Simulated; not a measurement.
# K2La2Ti2O8, r2SCAN: a self-consistent calculation at fixed positions

Program: an electronic-structure code (development build), plane waves with its own PAW datasets. The cell is strained, with displaced atoms. It was generated, and needn't be a real material.

## Input

Lengths are in Å, energies in eV and positions fractional. Keys for the starting density, mixing and convergence are left out.

```yaml
crystal:
  lattice:
    - [3.863774, 0.006434, 0.00754]
    - [0.006434, 3.839027, -0.042655]
    - [0.026439, -0.149559, 13.483834]
  atoms:
    - { symbol: K, position: [0.239133, 0.25224, 0.59831] }
    - { symbol: K, position: [0.70497, 0.718847, 0.402791] }
    - { symbol: La, position: [0.221966, 0.336815, 0.908245] }
    - { symbol: La, position: [0.719751, 0.74918, 0.11608] }
    - { symbol: Ti, position: [0.742018, 0.774698, 0.753199] }
    - { symbol: Ti, position: [0.281694, 0.2809, 0.269145] }
    - { symbol: O, position: [0.750744, 0.287546, 0.78128] }
    - { symbol: O, position: [0.244514, 0.712157, 0.773704] }
    - { symbol: O, position: [0.235801, 0.745405, 0.22739] }
    - { symbol: O, position: [0.716272, 0.246923, 0.225757] }
    - { symbol: O, position: [0.299331, 0.247609, 0.399568] }
    - { symbol: O, position: [0.742912, 0.749993, 0.603357] }
    - { symbol: O, position: [0.2688, 0.220054, 0.068098] }
    - { symbol: O, position: [0.731449, 0.793643, 0.934637] }
kpoints:
  mp_grid: { grid: [5, 5, 2], shift: [0.5, 0.5, 0.5] }
magnetization:
  spin_polarized: false
scf:
  occupations: { method: cold, width: 0.2305 }
  lower_state_search: "off"
hamiltonian:
  pseudopotentials: { kind: paw }
  xc: r2scan
basis:
  ecutwfc: 500
```

## Result

- Free energy: -25194.1418 eV per cell, -1799.5816 eV per atom (its zero depends on the PAW datasets)
- Energy extrapolated to zero smearing: -25194.1418 eV per cell
- Valence electrons: 112
- k-points at the start of the run: 25
- Spin: not polarised

Electrons near each atom are the smooth valence density's integral over a sphere (radii in Å: K 1.40, La 1.40, Ti 1.40, O 0.95). The spheres may overlap, only waves up to 11 Å⁻¹ are summed, and the values aren't ionic charges.

| Atom | Electrons |
|---|---|
| K 1 | 7.90 |
| K 2 | 7.94 |
| La 3 | 8.29 |
| La 4 | 8.24 |
| Ti 5 | 11.59 |
| Ti 6 | 12.25 |
| O 7 | 5.78 |
| O 8 | 5.78 |
| O 9 | 5.80 |
| O 10 | 5.83 |
| O 11 | 5.71 |
| O 12 | 5.59 |
| O 13 | 5.68 |
| O 14 | 5.65 |

Long-wave Fourier components of the smooth valence density, as its integral over the cell times exp(-iG·r), in electrons:

| h k l | d, Å | Re | Im |
|---|---|---|---|
| 0 0 1 | 13.481 | 6.13 | -1.07 |
| 0 0 2 | 6.741 | -21.7 | 2.43 |
| 0 0 3 | 4.494 | -1.45 | 0.91 |
| 1 0 0 | 3.864 | -6.97 | 0.02 |
| 0 1 0 | 3.838 | -4.60 | 0.62 |
| 1 0 1 | 3.718 | -11.7 | 6.19 |
| 0 1 -1 | 3.713 | 13.9 | 1.29 |
| 1 0 -1 | 3.710 | 14.7 | -4.33 |
| 0 1 1 | 3.670 | -12.8 | 0.77 |
| 0 0 4 | 3.370 | 4.21 | -2.12 |
| 0 1 -2 | 3.368 | 0.33 | 2.30 |
| 1 0 2 | 3.358 | 2.63 | -2.85 |
| 1 0 -2 | 3.346 | -0.92 | 0.09 |
| 0 1 2 | 3.304 | 4.80 | -5.44 |

This state isn't known to be the ground state.
